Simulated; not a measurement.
# Pb2I2F2, r2SCAN with spin-orbit coupling: a self-consistent calculation at fixed positions

Program: an electronic-structure code (development build), plane waves with its own PAW datasets. The cell matches entry 2200401 of the Crystallography Open Database, at 1.021 times its volume per atom.

## Input

Lengths are in Å, energies in eV and positions fractional. Keys for the starting density, mixing and convergence are left out.

```yaml
crystal:
  lattice:
    - [4.266745, 0.0, 0.0]
    - [0.0, 4.266745, 0.0]
    - [0.0, 0.0, 8.860942]
  atoms:
    - { symbol: Pb, position: [0.25, 0.25, 0.16392] }
    - { symbol: Pb, position: [0.75, 0.75, 0.83608] }
    - { symbol: I, position: [0.25, 0.25, 0.66297] }
    - { symbol: I, position: [0.75, 0.75, 0.33703] }
    - { symbol: F, position: [0.75, 0.25, 0.0] }
    - { symbol: F, position: [0.25, 0.75, 0.0] }
kpoints:
  mp_grid: { grid: [4, 4, 2], shift: [0.5, 0.5, 0.0] }
magnetization:
  noncollinear: true
  spin_orbit: true
scf:
  occupations: { method: fermi_dirac }
hamiltonian:
  pseudopotentials: { kind: paw_fr }
  xc: r2scan
total_charge: -1
basis:
  ecutwfc: 500
```

## Result

- Free energy: -40421.1520 eV per cell, -6736.8587 eV per atom (its zero depends on the PAW datasets)
- Energy extrapolated to zero smearing: -40421.1007 eV per cell
- Valence electrons: 77
- k-points at the start of the run: 6
- Spin: spinor wavefunctions, with every site's spin moment under 0.01 μB

Electrons near each atom are the smooth valence density's integral over a sphere (radii in Å: Pb 1.40, I 1.40, F 0.96). The spheres may overlap, only waves up to 11 Å⁻¹ are summed, and the values aren't ionic charges.

| Atom | Electrons |
|---|---|
| Pb 1 | 11.90 |
| Pb 2 | 11.90 |
| I 3 | 15.17 |
| I 4 | 15.17 |
| F 5 | 6.70 |
| F 6 | 6.70 |

Long-wave Fourier components of the smooth valence density, as its integral over the cell times exp(-iG·r), in electrons:

| h k l | d, Å | Re | Im |
|---|---|---|---|
| 0 0 1 | 8.861 | 10.3 | 0.00 |
| 0 0 2 | 4.431 | -8.90 | 0.00 |
| 0 1 1 | 3.844 | 5.00 | 0.00 |
| 0 1 -1 | 3.844 | -5.00 | 0.00 |
| 1 0 1 | 3.844 | 5.00 | 0.00 |
| 1 0 -1 | 3.844 | -5.00 | 0.00 |
| 0 1 2 | 3.073 | -31.8 | 0.00 |
| 0 1 -2 | 3.073 | 31.8 | 0.00 |
| 1 0 2 | 3.073 | -31.8 | 0.00 |
| 1 0 -2 | 3.073 | 31.8 | 0.00 |
| 1 1 0 | 3.017 | -24.3 | 0.00 |
| 1 -1 0 | 3.017 | 24.3 | 0.00 |
| 0 0 3 | 2.954 | 16.2 | 0.00 |
| 1 1 1 | 2.856 | 13.5 | 0.00 |

This state isn't known to be the ground state.
